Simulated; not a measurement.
# Na4Mg2Pb2, r2SCAN: a self-consistent calculation at fixed positions

Program: an electronic-structure code (development build), plane waves with its own PAW datasets. The cell is disordered. It was generated, and needn't be a real material.

## Input

Lengths are in Å, energies in eV and positions fractional. Keys for the starting density, mixing and convergence are left out.

```yaml
crystal:
  lattice:
    - [5.874621, -0.438317, 0.140812]
    - [0.588173, 7.147263, 0.079875]
    - [0.661457, -0.258313, 6.030557]
  atoms:
    - { symbol: Na, position: [0.190972, 0.130189, 0.683608] }
    - { symbol: Na, position: [0.775814, 0.885865, 0.426858] }
    - { symbol: Na, position: [0.263915, 0.67875, 0.528432] }
    - { symbol: Na, position: [0.667099, 0.347711, 0.388357] }
    - { symbol: Mg, position: [0.192682, 0.805028, 0.041121] }
    - { symbol: Mg, position: [0.623678, 0.036994, 0.973275] }
    - { symbol: Pb, position: [0.862911, 0.493013, 0.866301] }
    - { symbol: Pb, position: [0.197662, 0.317163, 0.1713] }
kpoints:
  mp_grid: { grid: [3, 3, 3], shift: [0.0, 0.5, 0.5] }
magnetization:
  spin_polarized: false
scf:
  occupations: { method: fermi_dirac }
  lower_state_search: "off"
hamiltonian:
  pseudopotentials: { kind: paw }
  xc: r2scan
basis:
  ecutwfc: 500
```

## Result

- Free energy: -33648.3161 eV per cell, -4206.0395 eV per atom (its zero depends on the PAW datasets)
- Energy extrapolated to zero smearing: -33648.2528 eV per cell
- Valence electrons: 84
- k-points at the start of the run: 14
- Spin: not polarised

Electrons near each atom are the smooth valence density's integral over a sphere (radii in Å: Na 1.40, Mg 1.40, Pb 1.40). The spheres may overlap, only waves up to 11 Å⁻¹ are summed, and the values aren't ionic charges.

| Atom | Electrons |
|---|---|
| Na 1 | 8.26 |
| Na 2 | 8.24 |
| Na 3 | 8.28 |
| Na 4 | 8.25 |
| Mg 5 | 8.74 |
| Mg 6 | 8.71 |
| Pb 7 | 11.98 |
| Pb 8 | 12.01 |

Long-wave Fourier components of the smooth valence density, as the integral over the cell of the density times exp(-iG·r), in electrons:

| h k l | d, Å | Re | Im |
|---|---|---|---|
| 0 1 0 | 7.170 | -1.80 | -5.23 |
| 0 0 1 | 6.014 | 6.22 | -2.35 |
| 1 0 0 | 5.838 | 7.70 | -4.90 |
| 0 1 -1 | 4.663 | 4.71 | -4.48 |
| 0 1 1 | 4.555 | -2.72 | -2.26 |
| 1 1 0 | 4.552 | -5.58 | 1.42 |
| 1 0 1 | 4.506 | 2.27 | 2.08 |
| 1 -1 0 | 4.503 | -9.73 | -2.58 |
| 1 0 -1 | 3.931 | 5.20 | -6.88 |
| 1 -1 1 | 3.831 | -4.10 | -9.98 |
| 1 1 1 | 3.799 | 0.70 | -6.18 |
| 0 2 0 | 3.585 | -2.43 | 9.93 |
| 1 1 -1 | 3.481 | -23.8 | 0.97 |
| 1 -1 -1 | 3.414 | -19.3 | 1.13 |

This state isn't known to be the ground state.
